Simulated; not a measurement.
# MgPd3, a composed functional: a self-consistent calculation at fixed positions

Program: an electronic-structure code (development build), plane waves with its own PAW datasets. The cell is a known structure type with other elements put in, at an estimated volume. It was generated, and needn't be a real material.

## Input

Lengths are in Å, energies in eV and positions fractional. Keys for the starting density, mixing and convergence are left out.

```yaml
crystal:
  lattice:
    - [3.768926, 0.0, 0.0]
    - [0.0, 3.768926, 0.0]
    - [0.0, 0.0, 3.613506]
  atoms:
    - { symbol: Mg, position: [0.0, 0.0, 0.0] }
    - { symbol: Pd, position: [0.5, 0.5, 0.0] }
    - { symbol: Pd, position: [0.0, 0.5, 0.5] }
    - { symbol: Pd, position: [0.5, 0.0, 0.5] }
kpoints:
  mp_grid: { grid: [5, 5, 5], shift: [0.0, 0.0, 0.0] }
magnetization:
  spin_polarized: false
scf:
  occupations: { method: fermi_dirac, width: 0.1463 }
  lower_state_search: "off"
hamiltonian:
  pseudopotentials: { kind: paw }
  xc: { exchange: r2scan, correlation: pbe }
basis:
  ecutwfc: 500
```

## Result

- Free energy: -22883.4281 eV per cell, -5720.8570 eV per atom (its zero depends on the PAW datasets)
- Energy extrapolated to zero smearing: -22883.3395 eV per cell
- Valence electrons: 64
- k-points at the start of the run: 18
- Spin: not polarised

Electrons near each atom are the smooth valence density's integral over a sphere (radii in Å: Mg 1.40, Pd 1.40). The spheres may overlap, only waves up to 11 Å⁻¹ are summed, and the values aren't ionic charges.

| Atom | Electrons |
|---|---|
| Mg 1 | 9.63 |
| Pd 2 | 17.79 |
| Pd 3 | 17.75 |
| Pd 4 | 17.75 |

Long-wave Fourier components of the smooth valence density, as the integral over the cell of the density times exp(-iG·r), in electrons:

| h k l | d, Å | Re | Im |
|---|---|---|---|
| 0 1 0 | 3.769 | -5.74 | 0.00 |
| 1 0 0 | 3.769 | -5.74 | 0.00 |
| 0 0 1 | 3.614 | -5.56 | 0.00 |
| 1 1 0 | 2.665 | -3.83 | 0.00 |
| 1 -1 0 | 2.665 | -3.83 | 0.00 |
| 0 1 1 | 2.608 | -3.69 | 0.00 |
| 0 1 -1 | 2.608 | -3.69 | 0.00 |
| 1 0 1 | 2.608 | -3.69 | 0.00 |
| 1 0 -1 | 2.608 | -3.69 | 0.00 |
| 1 1 1 | 2.145 | 30.6 | 0.00 |
| 1 1 -1 | 2.145 | 30.6 | 0.00 |
| 1 -1 1 | 2.145 | 30.6 | 0.00 |
| 1 -1 -1 | 2.145 | 30.6 | 0.00 |
| 0 2 0 | 1.885 | 25.8 | 0.00 |

This state isn't known to be the ground state.
